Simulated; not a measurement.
# Os2F8O4Li2, PBE: a self-consistent calculation at fixed positions

Program: an electronic-structure code (development build), plane waves with its own PAW datasets. The cell is a known structure type with other elements put in, at an estimated volume. It was generated, and needn't be a real material.

## Input

Lengths are in Å, energies in eV and positions fractional. Keys for the starting density, mixing and convergence are left out.

```yaml
crystal:
  lattice:
    - [4.716955, 0.0, 0.0]
    - [0.0, 4.716955, 0.0]
    - [0.0, 0.0, 8.86113]
  atoms:
    - { symbol: Os, position: [0.0, 0.5, 0.77478] }
    - { symbol: Os, position: [0.5, 0.0, 0.22522] }
    - { symbol: F, position: [0.2239, 0.2761, 0.2565] }
    - { symbol: F, position: [0.2761, 0.7761, 0.7435] }
    - { symbol: F, position: [0.7761, 0.7239, 0.2565] }
    - { symbol: F, position: [0.7239, 0.2239, 0.7435] }
    - { symbol: F, position: [0.1851, 0.3149, 0.5975] }
    - { symbol: F, position: [0.3149, 0.8149, 0.4025] }
    - { symbol: F, position: [0.8149, 0.6851, 0.5975] }
    - { symbol: F, position: [0.6851, 0.1851, 0.4025] }
    - { symbol: O, position: [0.1926, 0.3074, 0.896] }
    - { symbol: O, position: [0.3074, 0.8074, 0.104] }
    - { symbol: O, position: [0.8074, 0.6926, 0.896] }
    - { symbol: O, position: [0.6926, 0.1926, 0.104] }
    - { symbol: Li, position: [0.0, 0.5, 0.4148] }
    - { symbol: Li, position: [0.5, 0.0, 0.5852] }
kpoints:
  mp_grid: { grid: [4, 4, 2], shift: [0.5, 0.5, 0.0] }
magnetization:
  spin_polarized: false
scf:
  occupations: { method: fermi_dirac, width: 0.0353 }
  lower_state_search: "off"
hamiltonian:
  pseudopotentials: { kind: paw }
  xc: pbe
basis:
  ecutwfc: 420
```

## Result

- Free energy: -31911.8616 eV per cell, -1994.4914 eV per atom (its zero depends on the PAW datasets)
- Energy extrapolated to zero smearing: -31911.8329 eV per cell
- Valence electrons: 118
- k-points at the start of the run: 6
- Spin: not polarised

Electrons near each atom are the smooth valence density's integral over a sphere (radii in Å: Os 1.40, F 0.96, O 0.95, Li 1.40). The spheres may overlap, only waves up to 11 Å⁻¹ are summed, and the values aren't ionic charges.

| Atom | Electrons |
|---|---|
| Os 1 | 16.75 |
| Os 2 | 16.75 |
| F 3 | 6.75 |
| F 4 | 6.75 |
| F 5 | 6.75 |
| F 6 | 6.75 |
| F 7 | 6.74 |
| F 8 | 6.74 |
| F 9 | 6.74 |
| F 10 | 6.74 |
| O 11 | 5.71 |
| O 12 | 5.71 |
| O 13 | 5.71 |
| O 14 | 5.71 |
| Li 15 | 3.17 |
| Li 16 | 3.17 |

Long-wave Fourier components of the smooth valence density, as its integral over the cell times exp(-iG·r), in electrons:

| h k l | d, Å | Re | Im |
|---|---|---|---|
| 0 0 1 | 8.861 | -5.16 | 0.00 |
| 0 0 2 | 4.431 | -30.8 | 0.00 |
| 0 1 1 | 4.164 | 0.00 | -25.9 |
| 0 1 -1 | 4.164 | 0.00 | 25.9 |
| 1 0 1 | 4.164 | 0.00 | 25.9 |
| 1 0 -1 | 4.164 | 0.00 | -25.9 |
| 1 1 0 | 3.335 | -29.5 | 0.00 |
| 1 -1 0 | 3.335 | -29.5 | 0.00 |
| 0 1 2 | 3.229 | 0.00 | -7.18 |
| 0 1 -2 | 3.229 | 0.00 | 7.18 |
| 1 0 2 | 3.229 | 0.00 | 7.18 |
| 1 0 -2 | 3.229 | 0.00 | -7.18 |
| 1 1 1 | 3.122 | 1.41 | 1.19 |
| 1 1 -1 | 3.122 | 1.41 | -1.19 |

This state isn't known to be the ground state.
